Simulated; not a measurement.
# Eu2C4, PBE +U: a self-consistent calculation at fixed positions

Program: an electronic-structure code (development build), plane waves with its own PAW datasets. The cell matches entry 4324731 of the Crystallography Open Database, at 0.994 times its volume per atom.

## Input

Lengths are in Å, energies in eV and positions fractional. Keys for the starting density, mixing and convergence are left out.

```yaml
crystal:
  lattice:
    - [0.0, 4.14149641, 0.0]
    - [2.07074821, -2.07074821, 3.3068661]
    - [-4.14149641, 0.0, 6.6137322]
  atoms:
    - { symbol: Eu, position: [0.0, 0.0, 0.0] }
    - { symbol: Eu, position: [0.5, 0.0, 0.5] }
    - { symbol: C, position: [0.206, 0.412, 0.206] }
    - { symbol: C, position: [0.706, 0.412, 0.706] }
    - { symbol: C, position: [0.294, 0.588, 0.294] }
    - { symbol: C, position: [0.794, 0.588, 0.794] }
kpoints:
  mp_grid: { grid: [5, 5, 3], shift: [0.0, 0.5, 0.5] }
magnetization:
  spin_polarized: true
scf:
  occupations: { method: fermi_dirac, width: 0.0283 }
hamiltonian:
  pseudopotentials: { kind: paw }
  xc: pbe
  hubbard:
    projectors: all-electron-ortho-atomic
    sites: [{ species: Eu, l: f, u: 6.45, j: 0.62 }]
basis:
  ecutwfc: 420
```

## Result

- Free energy: -18535.0140 eV per cell, -3089.1690 eV per atom (its zero depends on the PAW datasets)
- Energy extrapolated to zero smearing: -18535.0140 eV per cell
- Valence electrons: 50
- k-points at the start of the run: 24
- Spin: collinear
- Total spin moment of the cell: about 14.0 μB

Electrons near each atom are the smooth valence density's integral over a sphere (radii in Å: Eu 1.40, C 1.06). The spheres may overlap, only waves up to 11 Å⁻¹ are summed, and the values aren't ionic charges. The spin moments are the program's own, from other spheres that don't overlap.

| Atom | Electrons | Spin moment, μB |
|---|---|---|
| Eu 1 | 14.79 | 6.81 |
| Eu 2 | 14.79 | 6.81 |
| C 3 | 4.47 | -0.01 |
| C 4 | 4.47 | -0.01 |
| C 5 | 4.47 | -0.01 |
| C 6 | 4.47 | -0.01 |

Long-wave Fourier components of the smooth valence density, as its integral over the cell times exp(-iG·r), in electrons:

| h k l | d, Å | Re | Im |
|---|---|---|---|
| 0 1 0 | 3.510 | 12.7 | 0.00 |
| 0 0 2 | 3.510 | 12.7 | 0.00 |
| 1 0 1 | 3.510 | 12.7 | 0.00 |
| 1 -1 -1 | 3.510 | 12.7 | 0.00 |
| 0 1 2 | 3.307 | 25.6 | 0.00 |
| 1 0 -1 | 2.929 | 28.9 | 0.00 |
| 1 -1 1 | 2.929 | 28.9 | 0.00 |
| 1 1 1 | 2.192 | 16.6 | 0.00 |
| 1 -2 -1 | 2.192 | 16.6 | 0.00 |
| 1 0 3 | 2.192 | 16.6 | 0.00 |
| 1 -1 -3 | 2.192 | 16.6 | 0.00 |
| 0 1 -2 | 2.071 | 18.4 | 0.00 |
| 2 -1 0 | 2.071 | 18.4 | 0.00 |
| 0 2 2 | 1.946 | 11.8 | 0.00 |

This state isn't known to be the ground state.
